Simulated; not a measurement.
# Bi2InTe2S2, PBE: a self-consistent calculation at fixed positions

Program: an electronic-structure code (development build), plane waves with its own PAW datasets. The cell is a known structure type with other elements put in, then strained and with its atoms displaced. It was generated, and needn't be a real material.

## Input

Lengths are in Å, energies in eV and positions fractional. Keys for the starting density, mixing and convergence are left out.

```yaml
crystal:
  lattice:
    - [2.272112, 3.718932, 0.006484]
    - [-2.105413, 3.622688, -0.112578]
    - [0.320043, -2.640444, 13.062999]
  atoms:
    - { symbol: Bi, position: [0.569611, 0.598031, 0.745918] }
    - { symbol: Bi, position: [0.408339, 0.414341, 0.254986] }
    - { symbol: In, position: [0.990491, 0.011895, 0.005222] }
    - { symbol: Te, position: [0.863221, 0.882159, 0.61183] }
    - { symbol: Te, position: [0.151469, 0.108717, 0.389694] }
    - { symbol: S, position: [0.2969, 0.294095, 0.879666] }
    - { symbol: S, position: [0.704994, 0.729278, 0.127859] }
kpoints:
  mp_grid: { grid: [5, 5, 2], shift: [0.0, 0.0, 0.0] }
magnetization:
  spin_polarized: false
scf:
  occupations: { method: fermi_dirac }
  lower_state_search: "off"
hamiltonian:
  pseudopotentials: { kind: paw }
  xc: pbe
basis:
  ecutwfc: 420
```

## Result

- Free energy: -46156.6883 eV per cell, -6593.8126 eV per atom (its zero depends on the PAW datasets)
- Energy extrapolated to zero smearing: -46156.6363 eV per cell
- Valence electrons: 87
- k-points at the start of the run: 26
- Spin: not polarised

Electrons near each atom are the smooth valence density's integral over a sphere (radii in Å: Bi 1.40, In 1.40, Te 1.40, S 1.32). The spheres may overlap, only waves up to 11 Å⁻¹ are summed, and the values aren't ionic charges.

| Atom | Electrons |
|---|---|
| Bi 1 | 12.67 |
| Bi 2 | 12.70 |
| In 3 | 11.22 |
| Te 4 | 14.05 |
| Te 5 | 14.06 |
| S 6 | 5.17 |
| S 7 | 5.20 |

Long-wave Fourier components of the smooth valence density, as its integral over the cell times exp(-iG·r), in electrons:

| h k l | d, Å | Re | Im |
|---|---|---|---|
| 0 0 1 | 13.008 | -3.83 | -0.49 |
| 0 0 2 | 6.504 | -9.11 | -0.63 |
| 0 0 3 | 4.336 | 17.8 | -0.73 |
| 1 0 0 | 3.826 | 3.76 | -1.26 |
| 1 0 -1 | 3.736 | 13.0 | 1.36 |
| 1 1 -1 | 3.661 | 4.61 | -0.47 |
| 0 1 -1 | 3.659 | 10.1 | -0.57 |
| 0 1 0 | 3.642 | 8.04 | 0.53 |
| 1 0 1 | 3.608 | -17.8 | 0.64 |
| 1 1 0 | 3.583 | 10.3 | 0.62 |
| 1 1 -2 | 3.468 | -17.0 | 0.22 |
| 0 1 -2 | 3.413 | 5.63 | -0.80 |
| 1 0 -2 | 3.394 | 3.14 | 2.41 |
| 0 1 1 | 3.373 | -18.1 | -1.33 |

This state isn't known to be the ground state.
